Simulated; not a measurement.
# LuAu, PBE: a self-consistent calculation at fixed positions

Program: an electronic-structure code (development build), plane waves with its own PAW datasets. The cell is a known structure type with other elements put in, at an estimated volume. It was generated, and needn't be a real material.

## Input

Lengths are in Å, energies in eV and positions fractional. Keys for the starting density, mixing and convergence are left out.

```yaml
crystal:
  lattice:
    - [3.539233, 0.0, 0.0]
    - [0.0, 3.539233, 0.0]
    - [0.0, 0.0, 3.539233]
  atoms:
    - { symbol: Lu, position: [0.5, 0.5, 0.5] }
    - { symbol: Au, position: [0.0, 0.0, 0.0] }
kpoints:
  mp_grid: { grid: [5, 5, 5], shift: [0.0, 0.0, 0.0] }
magnetization:
  spin_polarized: false
scf:
  occupations: { method: fermi_dirac }
  lower_state_search: "off"
hamiltonian:
  pseudopotentials: { kind: paw }
  xc: pbe
basis:
  ecutwfc: 420
```

## Result

- Free energy: -27883.5308 eV per cell, -13941.7654 eV per atom (its zero depends on the PAW datasets)
- Energy extrapolated to zero smearing: -27883.5161 eV per cell
- Valence electrons: 44
- k-points at the start of the run: 10
- Spin: not polarised

Electrons near each atom are the smooth valence density's integral over a sphere (radii in Å: Lu 1.40, Au 1.40). The spheres may overlap, only waves up to 11 Å⁻¹ are summed, and the values aren't ionic charges.

| Atom | Electrons |
|---|---|
| Lu 1 | 22.83 |
| Au 2 | 17.92 |

Long-wave Fourier components of the smooth valence density, as its integral over the cell times exp(-iG·r), in electrons:

| h k l | d, Å | Re | Im |
|---|---|---|---|
| 0 0 1 | 3.539 | -5.34 | 0.00 |
| 0 1 0 | 3.539 | -5.34 | 0.00 |
| 1 0 0 | 3.539 | -5.34 | 0.00 |
| 0 1 1 | 2.503 | 24.9 | 0.00 |
| 0 1 -1 | 2.503 | 24.9 | 0.00 |
| 1 0 1 | 2.503 | 24.9 | 0.00 |
| 1 0 -1 | 2.503 | 24.9 | 0.00 |
| 1 1 0 | 2.503 | 24.9 | 0.00 |
| 1 -1 0 | 2.503 | 24.9 | 0.00 |
| 1 1 1 | 2.043 | -5.70 | 0.00 |
| 1 1 -1 | 2.043 | -5.70 | 0.00 |
| 1 -1 1 | 2.043 | -5.70 | 0.00 |
| 1 -1 -1 | 2.043 | -5.70 | 0.00 |
| 0 0 2 | 1.770 | 16.5 | 0.00 |

This state isn't known to be the ground state.
